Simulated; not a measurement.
# O3VLa, LDA +U with spin-orbit coupling: a self-consistent calculation at fixed positions

Program: an electronic-structure code (development build), plane waves with its own PAW datasets. The cell is a known structure type with other elements put in, then strained and with its atoms displaced. It was generated, and needn't be a real material.

## Input

Lengths are in Å, energies in eV and positions fractional. Keys for the starting density, mixing and convergence are left out.

```yaml
crystal:
  lattice:
    - [3.868121, 0.042753, -0.003364]
    - [0.042753, 3.78765, -0.013627]
    - [-0.003364, -0.013627, 3.977963]
  atoms:
    - { symbol: O, position: [0.418241, 0.474414, 0.979336] }
    - { symbol: O, position: [0.031643, 0.507443, 0.524027] }
    - { symbol: O, position: [0.470806, 0.039838, 0.517553] }
    - { symbol: V, position: [0.568742, 0.505329, 0.507453], spin: 2, spin_axis: [0.99994, 0.01105, -0.00087] }
    - { symbol: La, position: [0.044299, 0.076279, 0.007934] }
kpoints:
  mp_grid: { grid: [5, 5, 5], shift: [0.0, 0.5, 0.5] }
magnetization:
  noncollinear: true
  spin_orbit: true
scf:
  occupations: { method: fermi_dirac }
hamiltonian:
  pseudopotentials: { kind: paw_fr }
  xc: lda
  hubbard:
    projectors: all-electron-ortho-atomic
    sites: [{ species: V, l: d, u_eff: 6.73 }]
basis:
  ecutwfc: 420
```

## Result

- Free energy: -10608.8769 eV per cell, -2121.7754 eV per atom (its zero depends on the PAW datasets)
- Energy extrapolated to zero smearing: -10608.8769 eV per cell
- Valence electrons: 42
- k-points at the start of the run: 125
- Spin: spinor wavefunctions
- Total spin moment of the cell: about (1.9, -0.5, -0.1) μB

Electrons near each atom are the smooth valence density's integral over a sphere (radii in Å: O 0.95, V 1.40, La 1.40). The spheres may overlap, only waves up to 11 Å⁻¹ are summed, and the values aren't ionic charges. The spin moments are the program's own, under a smooth weight round each atom that overlaps its neighbours', so an atom can show some of a neighbour's spin and they needn't add up to the total.

| Atom | Electrons | Spin moment (x, y, z), μB |
|---|---|---|
| O 1 | 5.77 | 0.17, -0.04, -0.01 |
| O 2 | 5.80 | 0.20, -0.05, -0.01 |
| O 3 | 5.78 | 0.19, -0.05, -0.01 |
| V 4 | 13.45 | 1.60, -0.42, -0.09 |
| La 5 | 8.35 | 0.02, -0.01, 0.00 |

Eigenvalues of the Hubbard occupation matrices (spin and orbital together):

- V 4 3d: 0.07 0.09 0.12 0.15 0.18 0.23 0.23 0.28 0.97 0.98

Long-wave Fourier components of the smooth valence density, as its integral over the cell times exp(-iG·r), in electrons:

| h k l | d, Å | Re | Im |
|---|---|---|---|
| 0 0 1 | 3.978 | -8.90 | 2.18 |
| 1 0 0 | 3.867 | -7.68 | -2.06 |
| 0 1 0 | 3.787 | -9.69 | -4.14 |
| 1 0 -1 | 2.775 | 6.49 | -3.93 |
| 1 0 1 | 2.771 | 7.02 | -5.54 |
| 0 1 -1 | 2.752 | 6.67 | -0.44 |
| 1 1 0 | 2.736 | 4.34 | -1.86 |
| 0 1 1 | 2.733 | 6.74 | -2.89 |
| 1 -1 0 | 2.676 | 6.19 | -2.01 |
| 1 1 -1 | 2.261 | 5.82 | 2.96 |
| 1 1 1 | 2.248 | 5.04 | 2.24 |
| 1 -1 1 | 2.224 | 5.99 | 4.82 |
| 1 -1 -1 | 2.216 | 5.80 | 5.33 |
| 0 0 2 | 1.989 | 15.6 | -1.42 |

This state isn't known to be the ground state.
